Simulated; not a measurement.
# Co2Si2O6, a composed functional: a self-consistent calculation at fixed positions

Program: an electronic-structure code (development build), plane waves with its own PAW datasets. The cell is a known structure type with other elements put in, at an estimated volume. It was generated, and needn't be a real material.

## Input

Lengths are in Å, energies in eV and positions fractional. Keys for the starting density, mixing and convergence are left out.

```yaml
crystal:
  lattice:
    - [4.84677073, 0.0, 0.0]
    - [-2.42338536, 4.19742784, 0.0]
    - [0.0, -2.79828119, 4.91190655]
  atoms:
    - { symbol: Co, position: [0.0, 0.0, 0.0] }
    - { symbol: Co, position: [0.5, 0.0, 0.5] }
    - { symbol: Si, position: [0.25, 0.5, 0.75] }
    - { symbol: Si, position: [0.75, 0.5, 0.25] }
    - { symbol: O, position: [0.5295, 0.5, 0.75] }
    - { symbol: O, position: [0.25, 0.7795, 0.75] }
    - { symbol: O, position: [0.9705, 0.2205, 0.75] }
    - { symbol: O, position: [0.4705, 0.5, 0.25] }
    - { symbol: O, position: [0.75, 0.2205, 0.25] }
    - { symbol: O, position: [0.0295, 0.7795, 0.25] }
kpoints:
  mp_grid: { grid: [5, 5, 4], shift: [0.0, 0.5, 0.5] }
magnetization:
  spin_polarized: false
scf:
  occupations: { method: fermi_dirac }
  lower_state_search: "off"
hamiltonian:
  pseudopotentials: { kind: paw }
  xc: { exchange: { pbe: 0.8, rpbe: 0.2 }, correlation: vwn5 }
basis:
  ecutwfc: 420
```

## Result

- Free energy: -15058.3387 eV per cell, -1505.8339 eV per atom (its zero depends on the PAW datasets)
- Energy extrapolated to zero smearing: -15058.1614 eV per cell
- Valence electrons: 78
- k-points at the start of the run: 30
- Spin: not polarised

Electrons near each atom are the smooth valence density's integral over a sphere (radii in Å: Co 1.39, Si 1.40, O 0.95). The spheres may overlap, only waves up to 11 Å⁻¹ are summed, and the values aren't ionic charges.

| Atom | Electrons |
|---|---|
| Co 1 | 16.37 |
| Co 2 | 16.37 |
| Si 3 | 10.77 |
| Si 4 | 10.77 |
| O 5 | 6.08 |
| O 6 | 6.08 |
| O 7 | 6.08 |
| O 8 | 6.08 |
| O 9 | 6.08 |
| O 10 | 6.08 |

Long-wave Fourier components of the smooth valence density, as the integral over the cell of the density times exp(-iG·r), in electrons:

| h k l | d, Å | Re | Im |
|---|---|---|---|
| 1 -1 1 | 3.647 | 17.8 | 0.00 |
| 1 0 -1 | 3.647 | 17.8 | 0.00 |
| 0 1 0 | 3.647 | 17.8 | 0.00 |
| 0 1 -2 | 2.769 | 31.3 | 0.00 |
| 1 0 1 | 2.769 | 31.3 | 0.00 |
| 1 -1 -1 | 2.769 | 31.3 | 0.00 |
| 0 0 2 | 2.456 | -2.68 | 0.00 |
| 2 -1 0 | 2.423 | 12.9 | 0.00 |
| 1 1 -1 | 2.423 | 12.9 | 0.00 |
| 1 -2 1 | 2.423 | 12.9 | 0.00 |
| 2 -1 1 | 2.173 | -16.1 | 0.00 |
| 2 -1 -1 | 2.173 | 16.1 | 0.00 |
| 1 1 0 | 2.173 | 16.1 | 0.00 |
| 1 1 -2 | 2.173 | -16.1 | 0.00 |

This state isn't known to be the ground state. Spin polarisation was switched off, and a magnetic state may lie much lower.
